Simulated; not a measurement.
# P4Mo4Be4, a composed functional +U: a self-consistent calculation at fixed positions

Program: an electronic-structure code (development build), plane waves with its own PAW datasets. The cell is a known structure type with other elements put in, then strained and with its atoms displaced. It was generated, and needn't be a real material.

## Input

Lengths are in Å, energies in eV and positions fractional. Keys for the starting density, mixing and convergence are left out.

```yaml
crystal:
  lattice:
    - [5.8672, 0.084524, 0.002891]
    - [0.053965, 3.72067, 0.01439]
    - [0.003326, 0.025932, 6.912004]
  atoms:
    - { symbol: P, position: [0.744054, 0.240995, 0.370477] }
    - { symbol: P, position: [0.750829, 0.726164, 0.886595] }
    - { symbol: P, position: [0.265063, 0.265084, 0.117657] }
    - { symbol: P, position: [0.24647, 0.75009, 0.616917] }
    - { symbol: Mo, position: [0.032188, 0.272146, 0.830385] }
    - { symbol: Mo, position: [0.479127, 0.71662, 0.316723] }
    - { symbol: Mo, position: [0.525395, 0.240972, 0.680332] }
    - { symbol: Mo, position: [0.99128, 0.7419, 0.175885] }
    - { symbol: Be, position: [0.155481, 0.237582, 0.423844] }
    - { symbol: Be, position: [0.362978, 0.760093, 0.9318] }
    - { symbol: Be, position: [0.638037, 0.279865, 0.063738] }
    - { symbol: Be, position: [0.868043, 0.757463, 0.559466] }
kpoints:
  mp_grid: { grid: [3, 5, 3], shift: [0.5, 0.0, 0.0] }
magnetization:
  spin_polarized: false
scf:
  occupations: { method: fermi_dirac }
  lower_state_search: "off"
hamiltonian:
  pseudopotentials: { kind: paw }
  xc: { exchange: r2scan, correlation: pbe }
  hubbard:
    projectors: all-electron-ortho-atomic
    sites: [{ species: P, l: p, u_eff: 6.68 }]
basis:
  ecutwfc: 500
```

## Result

- Free energy: -23262.6603 eV per cell, -1938.5550 eV per atom (its zero depends on the PAW datasets)
- Energy extrapolated to zero smearing: -23262.5551 eV per cell
- Valence electrons: 84
- k-points at the start of the run: 23
- Spin: not polarised

Electrons near each atom are the smooth valence density's integral over a sphere (radii in Å: P 1.39, Mo 1.40, Be 1.31). The spheres may overlap, only waves up to 11 Å⁻¹ are summed, and the values aren't ionic charges.

| Atom | Electrons |
|---|---|
| P 1 | 5.26 |
| P 2 | 5.28 |
| P 3 | 5.40 |
| P 4 | 5.23 |
| Mo 5 | 12.77 |
| Mo 6 | 12.83 |
| Mo 7 | 12.69 |
| Mo 8 | 12.76 |
| Be 9 | 2.09 |
| Be 10 | 2.16 |
| Be 11 | 2.28 |
| Be 12 | 2.01 |

Eigenvalues of the Hubbard occupation matrices (for one spin):

- P 1 3p: 0.69 0.71 0.73
- P 2 3p: 0.69 0.71 0.73
- P 3 3p: 0.69 0.70 0.73
- P 4 3p: 0.69 0.71 0.74

Long-wave Fourier components of the smooth valence density, as its integral over the cell times exp(-iG·r), in electrons:

| h k l | d, Å | Re | Im |
|---|---|---|---|
| 0 0 1 | 6.912 | 1.58 | -0.76 |
| 1 0 0 | 5.865 | -0.52 | -1.51 |
| 1 0 1 | 4.474 | 15.3 | -0.52 |
| 1 0 -1 | 4.470 | 15.8 | -0.68 |
| 0 1 0 | 3.719 | -3.77 | -0.12 |
| 0 0 2 | 3.456 | -18.8 | 0.34 |
| 0 1 1 | 3.286 | 22.0 | 1.15 |
| 0 1 -1 | 3.265 | -23.8 | -1.49 |
| 1 1 0 | 3.183 | 0.11 | 1.12 |
| 1 -1 0 | 3.101 | -0.47 | -0.41 |
| 1 0 2 | 2.979 | -1.32 | 0.77 |
| 1 0 -2 | 2.977 | 4.02 | -0.09 |
| 2 0 0 | 2.933 | 21.6 | -2.40 |
| 1 1 1 | 2.899 | -6.48 | -3.79 |

This state isn't known to be the ground state.
